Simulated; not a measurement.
# OFH, HSE06: a self-consistent calculation at fixed positions

Program: an electronic-structure code (development build), plane waves with its own PAW datasets. The system is an isolated atom, molecule or cluster in a periodic box.

## Input

Lengths are in Å, energies in eV and positions fractional. Keys for the starting density, mixing and convergence are left out.

```yaml
crystal:
  lattice:
    - [11.171387, 0.0, 0.0]
    - [0.0, 11.265381, 0.0]
    - [0.0, 0.0, 10.689932]
  atoms:
    - { symbol: O, position: [0.532369923, 0.553574542, 0.49616508] }
    - { symbol: F, position: [0.551218638, 0.445036911, 0.531006346] }
    - { symbol: H, position: [0.448781362, 0.554963089, 0.468993654] }
kpoints:
  mp_grid: { grid: [1, 1, 1], shift: [0, 0, 0] }
magnetization:
  spin_polarized: false
scf:
  occupations: { method: gaussian, width: 0.0343 }
hamiltonian:
  pseudopotentials: { kind: paw }
  xc: hse06
basis:
  ecutwfc: 420
```

## Result

- Free energy: -1386.5227 eV per cell, -462.1742 eV per atom (its zero depends on the PAW datasets)
- Valence electrons: 14
- k-points at the start of the run: 1
- Spin: not polarised

Electrons near each atom are the smooth valence density's integral over a sphere (radii in Å: O 0.95, F 0.96, H 0.66). The spheres may overlap, only waves up to 11 Å⁻¹ are summed, and the values aren't ionic charges.

| Atom | Electrons |
|---|---|
| O 1 | 6.06 |
| F 2 | 6.94 |
| H 3 | 1.03 |

Long-wave Fourier components of the smooth valence density, as its integral over the cell times exp(-iG·r), in electrons:

| h k l | d, Å | Re | Im |
|---|---|---|---|
| 0 1 0 | 11.265 | -12.9 | -0.10 |
| 1 0 0 | 11.171 | -13.2 | 3.23 |
| 0 0 1 | 10.690 | -13.5 | 1.07 |
| 1 1 0 | 7.932 | 12.5 | -2.92 |
| 1 -1 0 | 7.932 | 11.7 | -3.00 |
| 0 1 1 | 7.754 | 12.9 | -0.91 |
| 0 1 -1 | 7.754 | 11.9 | 1.05 |
| 1 0 1 | 7.723 | 12.3 | -4.09 |
| 1 0 -1 | 7.723 | 13.1 | -2.12 |
| 1 1 1 | 6.370 | -12.1 | 3.88 |
| 1 1 -1 | 6.370 | -11.9 | 1.79 |
| 1 -1 1 | 6.370 | -10.4 | 3.64 |
| 1 -1 -1 | 6.370 | -12.1 | 2.10 |
| 0 2 0 | 5.633 | 9.81 | 0.23 |

This state isn't known to be the ground state.
